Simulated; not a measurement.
# Na, r2SCAN: a self-consistent calculation at fixed positions

Program: an electronic-structure code (development build), plane waves with its own PAW datasets. The cell is a known structure type with other elements put in, then strained and with its atoms displaced. It was generated, and needn't be a real material.

## Input

Lengths are in Å, energies in eV and positions fractional. Keys for the starting density, mixing and convergence are left out.

```yaml
crystal:
  lattice:
    - [-1.85751, 1.857487, 1.546315]
    - [1.857776, -1.847666, 1.534732]
    - [1.879698, 1.869854, -1.53441]
  atoms:
    - { symbol: Na, position: [0.971586, 0.018597, 0.101283] }
kpoints:
  mp_grid: { grid: [7, 7, 7], shift: [0.0, 0.0, 0.5] }
magnetization:
  spin_polarized: false
scf:
  occupations: { method: fermi_dirac, width: 0.0427 }
  lower_state_search: "off"
hamiltonian:
  pseudopotentials: { kind: paw }
  xc: r2scan
basis:
  ecutwfc: 500
```

## Result

- Free energy: -1488.2121 eV per cell, -1488.2121 eV per atom (its zero depends on the PAW datasets)
- Energy extrapolated to zero smearing: -1488.2114 eV per cell
- Valence electrons: 9
- k-points at the start of the run: 172
- Spin: not polarised

Electrons near each atom are the smooth valence density's integral over a sphere (radii in Å: Na 1.40). The spheres may overlap, only waves up to 11 Å⁻¹ are summed, and the values aren't ionic charges.

| Atom | Electrons |
|---|---|
| Na 1 | 8.40 |

Long-wave Fourier components of the smooth valence density, as its integral over the cell times exp(-iG·r), in electrons:

| h k l | d, Å | Re | Im |
|---|---|---|---|
| 0 0 1 | 2.655 | 5.04 | -3.72 |
| 1 -1 0 | 2.623 | 5.97 | 1.82 |
| 1 0 0 | 2.382 | 5.86 | 1.06 |
| 0 1 0 | 2.377 | 5.91 | -0.69 |
| 1 0 -1 | 2.377 | 4.08 | 4.33 |
| 0 1 -1 | 2.367 | 5.15 | 2.95 |
| 1 -1 -1 | 1.869 | 3.02 | 4.06 |
| 1 -1 1 | 1.863 | 4.76 | -1.69 |
| 1 1 -1 | 1.540 | 3.17 | 2.66 |
| 0 1 1 | 1.476 | 2.86 | -2.68 |
| 1 0 1 | 1.476 | 3.51 | -1.73 |
| 1 0 -2 | 1.472 | 0.47 | 3.88 |
| 0 1 -2 | 1.468 | 1.57 | 3.56 |
| 2 -1 -1 | 1.465 | 1.72 | 3.47 |

This state isn't known to be the ground state.
